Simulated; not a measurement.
# Ir4Sm6Si4, PBE: a self-consistent calculation at fixed positions

Program: an electronic-structure code (development build), plane waves with its own PAW datasets. The cell is strained, with displaced atoms. It was generated, and needn't be a real material.

## Input

Lengths are in Å, energies in eV and positions fractional. Keys for the starting density, mixing and convergence are left out.

```yaml
crystal:
  lattice:
    - [4.155327, -0.040092, -0.009135]
    - [2.129495, -5.508183, 0.064933]
    - [0.029599, 0.174193, -13.484032]
  atoms:
    - { symbol: Ir, position: [0.79652, 0.369708, 0.747638] }
    - { symbol: Ir, position: [0.18892, 0.641505, 0.247224] }
    - { symbol: Sm, position: [0.511667, 0.965055, 0.75202] }
    - { symbol: Sm, position: [0.464987, 0.043076, 0.249506] }
    - { symbol: Si, position: [0.936449, 0.124578, 0.912928] }
    - { symbol: Si, position: [0.087498, 0.874218, 0.408597] }
    - { symbol: Si, position: [0.073566, 0.881781, 0.086375] }
    - { symbol: Si, position: [0.937574, 0.127391, 0.587402] }
    - { symbol: Ir, position: [0.510087, 0.982611, 0.002717] }
    - { symbol: Ir, position: [0.488926, 0.998504, 0.505489] }
    - { symbol: Sm, position: [0.223796, 0.549935, 0.889761] }
    - { symbol: Sm, position: [0.763175, 0.442812, 0.38607] }
    - { symbol: Sm, position: [0.76325, 0.457213, 0.11452] }
    - { symbol: Sm, position: [0.235334, 0.546117, 0.607002] }
kpoints:
  mp_grid: { grid: [5, 4, 2], shift: [0.0, 0.0, 0.0] }
magnetization:
  spin_polarized: false
scf:
  occupations: { method: fermi_dirac }
  lower_state_search: "off"
hamiltonian:
  pseudopotentials: { kind: paw }
  xc: pbe
basis:
  ecutwfc: 420
```

## Result

- Free energy: -99736.8096 eV per cell, -7124.0578 eV per atom (its zero depends on the PAW datasets)
- Energy extrapolated to zero smearing: -99734.5525 eV per cell
- Valence electrons: 180
- k-points at the start of the run: 22
- Spin: not polarised

Electrons near each atom are the smooth valence density's integral over a sphere (radii in Å: Ir 1.40, Sm 1.40, Si 1.40). The spheres may overlap, only waves up to 11 Å⁻¹ are summed, and the values aren't ionic charges.

| Atom | Electrons |
|---|---|
| Ir 1 | 16.01 |
| Ir 2 | 16.05 |
| Sm 3 | 13.72 |
| Sm 4 | 13.74 |
| Si 5 | 3.46 |
| Si 6 | 3.54 |
| Si 7 | 3.63 |
| Si 8 | 3.62 |
| Ir 9 | 16.01 |
| Ir 10 | 16.01 |
| Sm 11 | 13.71 |
| Sm 12 | 13.72 |
| Sm 13 | 13.75 |
| Sm 14 | 13.72 |

Long-wave Fourier components of the smooth valence density, as its integral over the cell times exp(-iG·r), in electrons:

| h k l | d, Å | Re | Im |
|---|---|---|---|
| 0 0 1 | 13.481 | 0.13 | -0.61 |
| 0 0 2 | 6.740 | -12.7 | -2.12 |
| 0 1 0 | 5.486 | -6.40 | 1.34 |
| 0 1 -1 | 5.128 | -9.05 | 2.62 |
| 0 1 1 | 5.037 | 9.43 | 2.88 |
| 0 0 3 | 4.494 | -1.13 | 1.98 |
| 0 1 -2 | 4.309 | 15.7 | 2.10 |
| 0 1 2 | 4.202 | 16.6 | 1.59 |
| 1 1 0 | 3.910 | -18.0 | -2.72 |
| 1 0 0 | 3.861 | -26.3 | -1.52 |
| 1 1 -1 | 3.760 | 0.88 | 1.50 |
| 1 1 1 | 3.751 | -3.40 | -0.28 |
| 1 0 1 | 3.725 | -0.07 | 0.69 |
| 1 0 -1 | 3.699 | 1.09 | 2.39 |

This state isn't known to be the ground state.
